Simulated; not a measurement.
# O6Tl6F2C2, LDA: a self-consistent calculation at fixed positions

Program: an electronic-structure code (development build), plane waves with its own PAW datasets. The cell is strained, with displaced atoms. It was generated, and needn't be a real material.

## Input

Lengths are in Å, energies in eV and positions fractional. Keys for the starting density, mixing and convergence are left out.

```yaml
crystal:
  lattice:
    - [3.781424, 6.694779, -0.063264]
    - [-3.423329, 6.543001, -0.059391]
    - [-0.00313, -0.057998, 6.199117]
  atoms:
    - { symbol: O, position: [0.678251, 0.505722, 0.249011] }
    - { symbol: O, position: [0.321354, 0.49468, 0.74989] }
    - { symbol: O, position: [0.80689, 0.17529, 0.248518] }
    - { symbol: O, position: [0.191028, 0.823452, 0.748952] }
    - { symbol: O, position: [0.016131, 0.299827, 0.250052] }
    - { symbol: O, position: [0.991367, 0.692908, 0.75063] }
    - { symbol: Tl, position: [0.249745, 0.906539, 0.25189] }
    - { symbol: Tl, position: [0.744428, 0.093453, 0.748733] }
    - { symbol: Tl, position: [0.841101, 0.747723, 0.247825] }
    - { symbol: Tl, position: [0.15942, 0.255675, 0.748331] }
    - { symbol: F, position: [0.498991, 0.999785, 0.999749] }
    - { symbol: F, position: [0.499281, 0.000825, 0.49951] }
    - { symbol: C, position: [0.830859, 0.323899, 0.247987] }
    - { symbol: C, position: [0.170864, 0.674612, 0.750802] }
    - { symbol: Tl, position: [0.409828, 0.339852, 0.248465] }
    - { symbol: Tl, position: [0.594083, 0.657331, 0.745271] }
kpoints:
  mp_grid: { grid: [3, 3, 3], shift: [0.5, 0.0, 0.5] }
magnetization:
  spin_polarized: false
scf:
  occupations: { method: fermi_dirac }
  lower_state_search: "off"
hamiltonian:
  pseudopotentials: { kind: paw }
  xc: lda
basis:
  ecutwfc: 420
```

## Result

- Free energy: -72282.0173 eV per cell, -4517.6261 eV per atom (its zero depends on the PAW datasets)
- Energy extrapolated to zero smearing: -72282.0173 eV per cell
- Valence electrons: 136
- k-points at the start of the run: 14
- Spin: not polarised

Electrons near each atom are the smooth valence density's integral over a sphere (radii in Å: O 0.95, Tl 1.40, F 0.96, C 1.06). The spheres may overlap, only waves up to 11 Å⁻¹ are summed, and the values aren't ionic charges.

| Atom | Electrons |
|---|---|
| O 1 | 6.02 |
| O 2 | 6.05 |
| O 3 | 6.03 |
| O 4 | 6.06 |
| O 5 | 5.83 |
| O 6 | 5.87 |
| Tl 7 | 11.15 |
| Tl 8 | 11.14 |
| Tl 9 | 11.12 |
| Tl 10 | 11.13 |
| F 11 | 6.60 |
| F 12 | 6.60 |
| C 13 | 6.47 |
| C 14 | 6.72 |
| Tl 15 | 11.13 |
| Tl 16 | 11.12 |

Long-wave Fourier components of the smooth valence density, as its integral over the cell times exp(-iG·r), in electrons:

| h k l | d, Å | Re | Im |
|---|---|---|---|
| 1 1 0 | 6.613 | -5.40 | 0.53 |
| 1 0 0 | 6.454 | -6.64 | -0.16 |
| 0 1 0 | 6.198 | 6.15 | -0.18 |
| 0 0 1 | 6.198 | -0.27 | 0.00 |
| 1 1 -1 | 4.565 | 10.2 | 0.90 |
| 1 0 -1 | 4.492 | -10.1 | 0.29 |
| 1 1 1 | 4.481 | -10.4 | 0.00 |
| 1 0 1 | 4.450 | 10.5 | 0.00 |
| 0 1 -1 | 4.402 | 10.5 | 0.50 |
| 0 1 1 | 4.365 | -10.7 | -0.76 |
| 2 1 0 | 3.843 | 1.00 | -0.23 |
| 1 2 0 | 3.681 | -1.51 | 0.43 |
| 1 -1 0 | 3.599 | -2.02 | -0.29 |
| 2 2 0 | 3.306 | -8.02 | 0.00 |

This state isn't known to be the ground state.
